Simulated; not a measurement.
# PbF6ZnLu2Co4, PBE: a self-consistent calculation at fixed positions

Program: an electronic-structure code (development build), plane waves with its own PAW datasets. The cell is a stack of two films. It was generated, and needn't be a real material.

## Input

Lengths are in Å, energies in eV and positions fractional. Keys for the starting density, mixing and convergence are left out.

```yaml
crystal:
  lattice:
    - [5.085086, -0.03784, -0.064064]
    - [2.509772, 4.332452, -0.050741]
    - [-0.120362, -0.040588, 9.555917]
  atoms:
    - { symbol: Pb, position: [0.775303, 0.647125, 0.319124] }
    - { symbol: F, position: [0.440154, 0.682521, 0.45021] }
    - { symbol: F, position: [0.079774, 0.283756, 0.456621] }
    - { symbol: F, position: [0.803358, 0.975125, 0.447339] }
    - { symbol: F, position: [0.07797, 0.625592, 0.184648] }
    - { symbol: F, position: [0.446022, 0.005074, 0.172977] }
    - { symbol: F, position: [0.749834, 0.345641, 0.186141] }
    - { symbol: Zn, position: [0.421812, 0.329514, 0.065929] }
    - { symbol: Lu, position: [0.549545, 0.934218, 0.771283] }
    - { symbol: Lu, position: [0.903287, 0.25597, 0.870738] }
    - { symbol: Co, position: [0.094759, 0.43125, 0.611688] }
    - { symbol: Co, position: [0.090844, 0.902973, 0.60838] }
    - { symbol: Co, position: [0.568014, 0.430091, 0.604848] }
    - { symbol: Co, position: [0.275077, 0.582126, 0.811891] }
kpoints:
  mp_grid: { grid: [4, 4, 2], shift: [0.5, 0.0, 0.0] }
magnetization:
  spin_polarized: false
scf:
  occupations: { method: fermi_dirac, width: 0.0258 }
  lower_state_search: "off"
hamiltonian:
  pseudopotentials: { kind: paw }
  xc: pbe
basis:
  ecutwfc: 420
```

## Result

- Free energy: -70040.2194 eV per cell, -5002.8728 eV per atom (its zero depends on the PAW datasets)
- Energy extrapolated to zero smearing: -70040.2049 eV per cell
- Valence electrons: 186
- k-points at the start of the run: 16
- Spin: not polarised

Electrons near each atom are the smooth valence density's integral over a sphere (radii in Å: Pb 1.40, F 0.96, Zn 1.40, Lu 1.40, Co 1.39). The spheres may overlap, only waves up to 11 Å⁻¹ are summed, and the values aren't ionic charges.

| Atom | Electrons |
|---|---|
| Pb 1 | 12.44 |
| F 2 | 6.77 |
| F 3 | 6.84 |
| F 4 | 6.71 |
| F 5 | 6.76 |
| F 6 | 6.72 |
| F 7 | 6.75 |
| Zn 8 | 11.58 |
| Lu 9 | 22.98 |
| Lu 10 | 22.90 |
| Co 11 | 17.66 |
| Co 12 | 16.78 |
| Co 13 | 16.96 |
| Co 14 | 16.77 |

Long-wave Fourier components of the smooth valence density, as its integral over the cell times exp(-iG·r), in electrons:

| h k l | d, Å | Re | Im |
|---|---|---|---|
| 0 0 1 | 9.553 | -18.4 | 46.0 |
| 0 0 2 | 4.777 | -20.0 | -9.85 |
| 1 0 0 | 4.419 | 0.19 | 0.36 |
| 1 1 0 | 4.361 | 4.82 | -1.66 |
| 0 1 0 | 4.351 | -19.3 | -9.93 |
| 1 0 -1 | 4.037 | -24.3 | 2.14 |
| 1 1 -1 | 4.007 | -4.17 | -10.3 |
| 1 0 1 | 3.984 | 2.59 | 2.32 |
| 0 1 -1 | 3.973 | -1.50 | -23.1 |
| 0 1 1 | 3.946 | 9.36 | -13.6 |
| 1 1 1 | 3.928 | -1.00 | 17.8 |
| 1 0 -2 | 3.272 | 33.8 | -13.5 |
| 1 1 -2 | 3.263 | -0.71 | 5.53 |
| 0 1 -2 | 3.231 | -3.32 | -29.4 |

This state isn't known to be the ground state.
